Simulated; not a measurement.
# MnSe2, PBE: a self-consistent calculation at fixed positions

Program: an electronic-structure code (development build), plane waves with its own PAW datasets. The cell is a known structure type with other elements put in, then strained and with its atoms displaced. It was generated, and needn't be a real material.

## Input

Lengths are in Å, energies in eV and positions fractional. Keys for the starting density, mixing and convergence are left out.

```yaml
crystal:
  lattice:
    - [3.627256, -0.005752, -0.012897]
    - [-1.818609, 3.1012, 0.015613]
    - [-0.021144, 0.017348, 5.995218]
  atoms:
    - { symbol: Mn, position: [0.020245, 0.04696, 0.022789] }
    - { symbol: Se, position: [0.338317, 0.613297, 0.252] }
    - { symbol: Se, position: [0.656737, 0.375671, 0.751871] }
kpoints:
  mp_grid: { grid: [6, 6, 3], shift: [0.5, 0.5, 0.5] }
magnetization:
  spin_polarized: false
scf:
  occupations: { method: cold, width: 0.2873 }
  lower_state_search: "off"
hamiltonian:
  pseudopotentials: { kind: paw }
  xc: pbe
basis:
  ecutwfc: 420
```

## Result

- Free energy: -14836.8565 eV per cell, -4945.6188 eV per atom (its zero depends on the PAW datasets)
- Energy extrapolated to zero smearing: -14836.8482 eV per cell
- Valence electrons: 47
- k-points at the start of the run: 54
- Spin: not polarised

Electrons near each atom are the smooth valence density's integral over a sphere (radii in Å: Mn 1.40, Se 1.40). The spheres may overlap, only waves up to 11 Å⁻¹ are summed, and the values aren't ionic charges.

| Atom | Electrons |
|---|---|
| Mn 1 | 14.48 |
| Se 2 | 15.00 |
| Se 3 | 14.81 |

Long-wave Fourier components of the smooth valence density, as its integral over the cell times exp(-iG·r), in electrons:

| h k l | d, Å | Re | Im |
|---|---|---|---|
| 0 0 1 | 5.995 | 13.3 | -1.91 |
| 1 -1 0 | 3.135 | 6.60 | 1.89 |
| 1 0 0 | 3.126 | -1.47 | -1.56 |
| 0 1 0 | 3.098 | -6.12 | -3.67 |
| 0 0 2 | 2.998 | -11.7 | -2.41 |
| 1 -1 -1 | 2.788 | -10.9 | 3.21 |
| 1 0 -1 | 2.775 | 27.1 | 0.62 |
| 1 0 1 | 2.768 | -7.82 | -2.72 |
| 1 -1 1 | 2.768 | 30.0 | -0.38 |
| 0 1 1 | 2.759 | 22.7 | -3.88 |
| 0 1 -1 | 2.746 | -4.21 | -2.18 |
| 1 -1 -2 | 2.176 | 10.2 | 3.59 |
| 1 0 -2 | 2.167 | 16.9 | 1.67 |
| 0 1 2 | 2.161 | 18.9 | -4.27 |

This state isn't known to be the ground state.
